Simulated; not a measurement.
# B6Si, a composed functional: a self-consistent calculation at fixed positions

Program: an electronic-structure code (development build), plane waves with its own PAW datasets. The cell is a known structure type with other elements put in, at an estimated volume, with no exact symmetry. It was generated, and needn't be a real material.

## Input

Lengths are in Å, energies in eV and positions fractional. Keys for the starting density, mixing and convergence are left out.

```yaml
crystal:
  lattice:
    - [4.11915754, 0.0689368, -0.02540883]
    - [0.0689368, 4.18760797, -0.06242453]
    - [-0.02540883, -0.06242453, 4.12173049]
  atoms:
    - { symbol: B, position: [0.214038, 0.459966, 0.484231] }
    - { symbol: B, position: [0.486708, 0.231993, 0.496261] }
    - { symbol: B, position: [0.784122, 0.497242, 0.500472] }
    - { symbol: B, position: [0.525043, 0.786909, 0.513875] }
    - { symbol: B, position: [0.50166, 0.513061, 0.215798] }
    - { symbol: B, position: [0.501413, 0.495746, 0.772861] }
    - { symbol: Si, position: [0.955878, 0.032197, 0.998386] }
kpoints:
  mp_grid: { grid: [5, 4, 5], shift: [0.0, 0.0, 0.5] }
magnetization:
  spin_polarized: false
scf:
  occupations: { method: methfessel_paxton, width: 0.0102 }
  lower_state_search: "off"
hamiltonian:
  pseudopotentials: { kind: paw }
  xc: { exchange: b88, correlation: lyp }
basis:
  ecutwfc: 420
```

## Result

- Free energy: -1572.4146 eV per cell, -224.6307 eV per atom (its zero depends on the PAW datasets)
- Energy extrapolated to zero smearing: -1572.4146 eV per cell
- Valence electrons: 22
- k-points at the start of the run: 51
- Spin: not polarised

Electrons near each atom are the smooth valence density's integral over a sphere (radii in Å: B 1.15, Si 1.40). The spheres may overlap, only waves up to 11 Å⁻¹ are summed, and the values aren't ionic charges.

| Atom | Electrons |
|---|---|
| B 1 | 3.82 |
| B 2 | 4.03 |
| B 3 | 3.87 |
| B 4 | 3.59 |
| B 5 | 3.73 |
| B 6 | 3.86 |
| Si 7 | 2.48 |

Long-wave Fourier components of the smooth valence density, as its integral over the cell times exp(-iG·r), in electrons:

| h k l | d, Å | Re | Im |
|---|---|---|---|
| 0 1 0 | 4.184 | -5.74 | -0.87 |
| 0 0 1 | 4.120 | -5.67 | -0.02 |
| 1 0 0 | 4.117 | -5.56 | 0.67 |
| 1 1 0 | 2.984 | 2.07 | -0.08 |
| 0 1 -1 | 2.981 | 2.79 | 0.18 |
| 1 0 -1 | 2.929 | 2.67 | 0.26 |
| 1 0 1 | 2.896 | 2.29 | -0.04 |
| 0 1 1 | 2.893 | 2.55 | 0.46 |
| 1 -1 0 | 2.888 | 3.05 | 0.39 |
| 1 1 -1 | 2.452 | 2.02 | -0.04 |
| 1 1 1 | 2.384 | 2.00 | 0.06 |
| 1 -1 1 | 2.379 | 0.97 | 0.21 |
| 1 -1 -1 | 2.351 | 0.72 | 0.16 |
| 0 2 0 | 2.092 | 1.45 | 0.43 |

This state isn't known to be the ground state.
